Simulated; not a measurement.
# Pr2Pt4HIr3, a composed functional: a self-consistent calculation at fixed positions

Program: an electronic-structure code (development build), plane waves with its own PAW datasets. The cell is a stack of two films. It was generated, and needn't be a real material.

## Input

Lengths are in Å, energies in eV and positions fractional. Keys for the starting density, mixing and convergence are left out.

```yaml
crystal:
  lattice:
    - [4.943086, -0.043087, 0.055702]
    - [2.382807, -4.673889, -0.031571]
    - [0.084706, 0.100244, 7.804299]
  atoms:
    - { symbol: Pr, position: [0.018187, 0.910172, 0.111454] }
    - { symbol: Pr, position: [0.389534, 0.175047, 0.268644] }
    - { symbol: Pt, position: [0.851448, 0.677284, 0.479461] }
    - { symbol: Pt, position: [0.717602, 0.538087, 0.187697] }
    - { symbol: Pt, position: [0.394244, 0.735657, 0.513875] }
    - { symbol: Pt, position: [0.854794, 0.172776, 0.461647] }
    - { symbol: H, position: [0.77425, 0.93816, 0.781838] }
    - { symbol: Ir, position: [0.340703, 0.436797, 0.769542] }
    - { symbol: Ir, position: [0.839405, 0.444002, 0.874446] }
    - { symbol: Ir, position: [0.266649, 0.95475, 0.852555] }
kpoints:
  mp_grid: { grid: [4, 4, 3], shift: [0.0, 0.0, 0.5] }
magnetization:
  spin_polarized: false
scf:
  occupations: { method: fermi_dirac }
  lower_state_search: "off"
hamiltonian:
  pseudopotentials: { kind: paw }
  xc: { exchange: rpw86, correlation: none }
basis:
  ecutwfc: 420
```

## Result

- Free energy: -99351.9281 eV per cell, -9935.1928 eV per atom (its zero depends on the PAW datasets)
- Energy extrapolated to zero smearing: -99351.5488 eV per cell
- Valence electrons: 150
- k-points at the start of the run: 26
- Spin: not polarised

Electrons near each atom are the smooth valence density's integral over a sphere (radii in Å: Pr 1.40, Pt 1.40, H 0.66, Ir 1.40). The spheres may overlap, only waves up to 11 Å⁻¹ are summed, and the values aren't ionic charges.

| Atom | Electrons |
|---|---|
| Pr 1 | 10.85 |
| Pr 2 | 10.65 |
| Pt 3 | 17.53 |
| Pt 4 | 17.24 |
| Pt 5 | 17.50 |
| Pt 6 | 17.16 |
| H 7 | 0.52 |
| Ir 8 | 15.86 |
| Ir 9 | 16.03 |
| Ir 10 | 16.13 |

Long-wave Fourier components of the smooth valence density, as its integral over the cell times exp(-iG·r), in electrons:

| h k l | d, Å | Re | Im |
|---|---|---|---|
| 0 0 1 | 7.801 | -13.0 | 1.57 |
| 0 1 0 | 4.652 | -14.7 | 9.04 |
| 1 0 0 | 4.383 | 3.70 | 9.03 |
| 1 1 0 | 4.347 | 10.7 | -29.0 |
| 0 1 -1 | 4.041 | -2.66 | -3.88 |
| 0 1 1 | 3.951 | -0.65 | -15.7 |
| 0 0 2 | 3.901 | 5.96 | 19.5 |
| 1 0 1 | 3.873 | 26.1 | -12.1 |
| 1 1 1 | 3.809 | -4.31 | -3.39 |
| 1 1 -1 | 3.785 | -1.84 | -11.4 |
| 1 0 -1 | 3.771 | -19.5 | -5.46 |
| 0 1 -2 | 3.027 | -0.98 | 15.4 |
| 1 0 2 | 2.960 | 18.6 | 19.4 |
| 0 1 2 | 2.952 | 21.3 | 20.0 |

This state isn't known to be the ground state.
